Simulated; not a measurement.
# Pr2Co2C4, PBE +U: a self-consistent calculation at fixed positions

Program: an electronic-structure code (development build), plane waves with its own PAW datasets. The cell matches entry 1540893 of the Crystallography Open Database, at 0.968 times its volume per atom.

## Input

Lengths are in Å, energies in eV and positions fractional. Keys for the starting density, mixing and convergence are left out.

```yaml
crystal:
  lattice:
    - [3.66074691, 2.6502205, 0.0]
    - [3.66074691, -2.6502205, 0.0]
    - [1.07738042, 0.0, -5.18878352]
  atoms:
    - { symbol: Pr, position: [0.927, 0.073, 0.0], spin: 2.0 }
    - { symbol: Pr, position: [0.073, 0.927, 0.5], spin: -2.0 }
    - { symbol: Co, position: [0.64, 0.762, 0.941], spin: 3.0 }
    - { symbol: Co, position: [0.762, 0.64, 0.441], spin: -3.0 }
    - { symbol: C, position: [0.953, 0.593, 0.171], spin: 0.0 }
    - { symbol: C, position: [0.593, 0.953, 0.671], spin: 0.0 }
    - { symbol: C, position: [0.002, 0.852, 0.02], spin: 0.0 }
    - { symbol: C, position: [0.852, 0.002, 0.52], spin: 0.0 }
kpoints:
  mp_grid: { grid: [4, 4, 4], shift: [0.5, 0.5, 0.0] }
magnetization:
  spin_polarized: true
scf:
  occupations: { method: fermi_dirac, width: 0.0111 }
hamiltonian:
  pseudopotentials: { kind: paw }
  xc: pbe
  hubbard:
    projectors: all-electron-ortho-atomic
    sites:
      - { species: Co, l: d, u_eff: 6.59 }
      - { species: Pr, l: f, u_eff: 3.88 }
basis:
  ecutwfc: 420
```

## Result

- Free energy: -24932.2678 eV per cell, -3116.5335 eV per atom (its zero depends on the PAW datasets)
- Energy extrapolated to zero smearing: -24932.2678 eV per cell
- Valence electrons: 76
- k-points at the start of the run: 32
- Spin: collinear
- Total spin moment of the cell: about 0.0 μB

Electrons near each atom are the smooth valence density's integral over a sphere (radii in Å: Pr 1.40, Co 1.39, C 1.06). The spheres may overlap, only waves up to 11 Å⁻¹ are summed, and the values aren't ionic charges. The spin moments are the program's own, from other spheres that don't overlap.

| Atom | Electrons | Spin moment, μB |
|---|---|---|
| Pr 1 | 14.21 | -0.07 |
| Pr 2 | 14.21 | 0.07 |
| Co 3 | 18.32 | 1.18 |
| Co 4 | 18.32 | -1.18 |
| C 5 | 4.89 | 0.00 |
| C 6 | 4.89 | 0.00 |
| C 7 | 8.56 | -0.01 |
| C 8 | 8.56 | 0.01 |

Long-wave Fourier components of the smooth valence density, as its integral over the cell times exp(-iG·r), in electrons:

| h k l | d, Å | Re | Im |
|---|---|---|---|
| 0 1 0 | 4.262 | 12.8 | 30.8 |
| 1 0 0 | 4.262 | 12.8 | 30.8 |
| 1 1 0 | 3.584 | -9.66 | -9.38 |
| 1 0 1 | 3.508 | -5.37 | -7.37 |
| 0 1 1 | 3.508 | 5.37 | 7.37 |
| 0 1 -1 | 3.114 | 5.64 | -7.79 |
| 1 0 -1 | 3.114 | -5.64 | 7.79 |
| 1 -1 0 | 2.650 | 23.5 | 0.00 |
| 0 0 2 | 2.594 | 29.0 | 11.4 |
| 1 -1 1 | 2.360 | -8.20 | 15.9 |
| 1 -1 -1 | 2.360 | 8.20 | 15.9 |
| 0 1 2 | 2.346 | -5.64 | 9.85 |
| 1 0 2 | 2.346 | -5.64 | 9.85 |
| 1 1 2 | 2.340 | 9.16 | -16.5 |

This state isn't known to be the ground state. An open f shell has many self-consistent states, and a run often ends in a higher one.
